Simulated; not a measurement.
# Pt4Si4, r2SCAN: a self-consistent calculation at fixed positions

Program: an electronic-structure code (development build), plane waves with its own PAW datasets. The cell is a known structure type with other elements put in, at an estimated volume. It was generated, and needn't be a real material.

## Input

Lengths are in Å, energies in eV and positions fractional. Keys for the starting density, mixing and convergence are left out.

```yaml
crystal:
  lattice:
    - [5.863315, 0.0, 0.0]
    - [0.0, 5.520453, 0.0]
    - [0.0, 0.0, 3.56441]
  atoms:
    - { symbol: Pt, position: [0.195, 0.01, 0.25] }
    - { symbol: Pt, position: [0.805, 0.99, 0.75] }
    - { symbol: Pt, position: [0.695, 0.49, 0.75] }
    - { symbol: Pt, position: [0.305, 0.51, 0.25] }
    - { symbol: Si, position: [0.59, 0.195, 0.25] }
    - { symbol: Si, position: [0.41, 0.805, 0.75] }
    - { symbol: Si, position: [0.09, 0.305, 0.75] }
    - { symbol: Si, position: [0.91, 0.695, 0.25] }
kpoints:
  mp_grid: { grid: [3, 3, 5], shift: [0.5, 0.0, 0.0] }
magnetization:
  spin_polarized: false
scf:
  occupations: { method: cold, width: 0.022 }
  lower_state_search: "off"
hamiltonian:
  pseudopotentials: { kind: paw }
  xc: r2scan
basis:
  ecutwfc: 500
```

## Result

- Free energy: -52708.4823 eV per cell, -6588.5603 eV per atom (its zero depends on the PAW datasets)
- Energy extrapolated to zero smearing: -52708.4823 eV per cell
- Valence electrons: 88
- k-points at the start of the run: 12
- Spin: not polarised

Electrons near each atom are the smooth valence density's integral over a sphere (radii in Å: Pt 1.40, Si 1.40). The spheres may overlap, only waves up to 11 Å⁻¹ are summed, and the values aren't ionic charges.

| Atom | Electrons |
|---|---|
| Pt 1 | 17.44 |
| Pt 2 | 17.44 |
| Pt 3 | 17.44 |
| Pt 4 | 17.44 |
| Si 5 | 3.83 |
| Si 6 | 3.83 |
| Si 7 | 3.83 |
| Si 8 | 3.83 |

Long-wave Fourier components of the smooth valence density, as its integral over the cell times exp(-iG·r), in electrons:

| h k l | d, Å | Re | Im |
|---|---|---|---|
| 1 1 0 | 4.019 | 15.9 | 0.00 |
| 1 -1 0 | 4.019 | 15.9 | 0.00 |
| 1 0 1 | 3.046 | -39.2 | 0.00 |
| 1 0 -1 | 3.046 | 39.2 | 0.00 |
| 2 0 0 | 2.932 | -31.2 | 0.00 |
| 0 2 0 | 2.760 | 37.4 | 0.00 |
| 1 1 1 | 2.667 | 1.36 | 0.00 |
| 1 1 -1 | 2.667 | -1.36 | 0.00 |
| 1 -1 1 | 2.667 | -1.36 | 0.00 |
| 1 -1 -1 | 2.667 | 1.36 | 0.00 |
| 2 1 0 | 2.589 | -3.55 | 0.00 |
| 2 -1 0 | 2.589 | 3.55 | 0.00 |
| 1 2 0 | 2.497 | -3.49 | 0.00 |
| 1 -2 0 | 2.497 | 3.49 | 0.00 |

This state isn't known to be the ground state.
